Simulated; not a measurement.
# Ba2O6MnW, PBE: a self-consistent calculation at fixed positions

Program: an electronic-structure code (development build), plane waves with its own PAW datasets. The cell is strained, with displaced atoms. It was generated, and needn't be a real material.

## Input

Lengths are in Å, energies in eV and positions fractional. Keys for the starting density, mixing and convergence are left out.

```yaml
crystal:
  lattice:
    - [-0.022902, 3.936537, 4.030602]
    - [4.04046, -0.098974, 4.106673]
    - [3.911545, 3.883693, 0.029941]
  atoms:
    - { symbol: Ba, position: [0.252939, 0.2409, 0.256578] }
    - { symbol: Ba, position: [0.772569, 0.738176, 0.748046] }
    - { symbol: O, position: [0.760332, 0.235038, 0.244609] }
    - { symbol: O, position: [0.223523, 0.758123, 0.287478] }
    - { symbol: O, position: [0.252495, 0.736831, 0.779066] }
    - { symbol: O, position: [0.719607, 0.263641, 0.762677] }
    - { symbol: O, position: [0.231868, 0.268489, 0.724626] }
    - { symbol: O, position: [0.750356, 0.757283, 0.251754] }
    - { symbol: Mn, position: [0.010707, 0.984989, 0.998693] }
    - { symbol: W, position: [0.484853, 0.503447, 0.501215] }
kpoints:
  mp_grid: { grid: [4, 4, 4], shift: [0.0, 0.5, 0.0] }
magnetization:
  spin_polarized: false
scf:
  occupations: { method: fermi_dirac }
  lower_state_search: "off"
hamiltonian:
  pseudopotentials: { kind: paw }
  xc: pbe
basis:
  ecutwfc: 420
```

## Result

- Free energy: -29594.9193 eV per cell, -2959.4919 eV per atom (its zero depends on the PAW datasets)
- Energy extrapolated to zero smearing: -29594.8286 eV per cell
- Valence electrons: 85
- k-points at the start of the run: 32
- Spin: not polarised

Electrons near each atom are the smooth valence density's integral over a sphere (radii in Å: Ba 1.40, O 0.95, Mn 1.40, W 1.40). The spheres may overlap, only waves up to 11 Å⁻¹ are summed, and the values aren't ionic charges.

| Atom | Electrons |
|---|---|
| Ba 1 | 7.46 |
| Ba 2 | 7.47 |
| O 3 | 5.67 |
| O 4 | 5.77 |
| O 5 | 5.73 |
| O 6 | 5.71 |
| O 7 | 5.72 |
| O 8 | 5.68 |
| Mn 9 | 15.24 |
| W 10 | 12.97 |

Long-wave Fourier components of the smooth valence density, as the integral over the cell of the density times exp(-iG·r), in electrons:

| h k l | d, Å | Re | Im |
|---|---|---|---|
| 0 1 0 | 4.736 | 1.65 | 1.42 |
| 1 0 0 | 4.619 | 3.89 | -1.79 |
| 1 1 1 | 4.580 | 3.41 | -0.12 |
| 0 0 1 | 4.536 | 1.50 | 0.16 |
| 1 1 0 | 4.052 | 20.8 | 3.07 |
| 0 1 1 | 3.984 | 20.6 | -2.11 |
| 1 0 1 | 3.957 | 20.6 | 1.02 |
| 1 2 1 | 2.879 | 14.4 | 0.58 |
| 1 -1 0 | 2.863 | 14.3 | -1.57 |
| 0 1 -1 | 2.847 | 14.3 | 3.25 |
| 2 1 1 | 2.816 | 14.1 | -2.49 |
| 1 0 -1 | 2.805 | 13.4 | 2.24 |
| 1 1 2 | 2.756 | 13.8 | 4.13 |
| 1 2 0 | 2.469 | 3.02 | 0.77 |

This state isn't known to be the ground state. Spin polarisation was switched off, and a magnetic state may lie much lower.
